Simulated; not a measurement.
# Tl2F6NC, PBE: a self-consistent calculation at fixed positions

Program: an electronic-structure code (development build), plane waves with its own PAW datasets. The cell is a known structure type with other elements put in, then strained and with its atoms displaced. It was generated, and needn't be a real material.

## Input

Lengths are in Å, energies in eV and positions fractional. Keys for the starting density, mixing and convergence are left out.

```yaml
crystal:
  lattice:
    - [-0.06462, 4.177555, 4.203275]
    - [4.215589, -0.040285, 4.17894]
    - [4.077857, 4.015488, 0.097447]
  atoms:
    - { symbol: Tl, position: [0.254617, 0.249776, 0.248863] }
    - { symbol: Tl, position: [0.736642, 0.754747, 0.756404] }
    - { symbol: F, position: [0.759114, 0.241825, 0.229584] }
    - { symbol: F, position: [0.232875, 0.756991, 0.246878] }
    - { symbol: F, position: [0.237333, 0.772749, 0.750334] }
    - { symbol: F, position: [0.776611, 0.230567, 0.762932] }
    - { symbol: F, position: [0.237242, 0.222782, 0.781368] }
    - { symbol: F, position: [0.768024, 0.778271, 0.226068] }
    - { symbol: "N", position: [0.502814, 0.488157, 0.495383] }
    - { symbol: C, position: [0.011253, 0.999344, 0.987623] }
kpoints:
  mp_grid: { grid: [4, 4, 4], shift: [0.0, 0.0, 0.0] }
magnetization:
  spin_polarized: false
scf:
  occupations: { method: fermi_dirac }
  lower_state_search: "off"
hamiltonian:
  pseudopotentials: { kind: paw }
  xc: pbe
basis:
  ecutwfc: 420
```

## Result

- Free energy: -28358.6057 eV per cell, -2835.8606 eV per atom (its zero depends on the PAW datasets)
- Energy extrapolated to zero smearing: -28358.5148 eV per cell
- Valence electrons: 77
- k-points at the start of the run: 36
- Spin: not polarised

Electrons near each atom are the smooth valence density's integral over a sphere (radii in Å: Tl 1.40, F 0.96, N 1.02, C 1.06). The spheres may overlap, only waves up to 11 Å⁻¹ are summed, and the values aren't ionic charges.

| Atom | Electrons |
|---|---|
| Tl 1 | 11.11 |
| Tl 2 | 11.11 |
| F 3 | 6.53 |
| F 4 | 6.54 |
| F 5 | 6.55 |
| F 6 | 6.55 |
| F 7 | 6.55 |
| F 8 | 6.55 |
| N 9 | 3.95 |
| C 10 | 2.91 |

Long-wave Fourier components of the smooth valence density, as its integral over the cell times exp(-iG·r), in electrons:

| h k l | d, Å | Re | Im |
|---|---|---|---|
| 1 0 0 | 4.883 | 1.59 | -0.20 |
| 0 1 0 | 4.843 | 3.66 | -0.29 |
| 1 1 1 | 4.782 | 2.95 | -0.34 |
| 0 0 1 | 4.634 | 2.93 | 0.04 |
| 0 1 1 | 4.175 | 0.73 | 0.71 |
| 1 1 0 | 4.141 | 1.05 | -0.27 |
| 1 0 1 | 4.112 | 0.83 | 1.00 |
| 1 -1 0 | 3.004 | 8.32 | 0.13 |
| 1 2 1 | 2.968 | 8.34 | 1.11 |
| 2 1 1 | 2.962 | 8.25 | 2.00 |
| 1 0 -1 | 2.913 | 7.90 | 0.68 |
| 0 1 -1 | 2.874 | 8.04 | -2.04 |
| 1 1 2 | 2.860 | 7.54 | -0.90 |
| 0 2 1 | 2.553 | -1.35 | -0.23 |

This state isn't known to be the ground state.
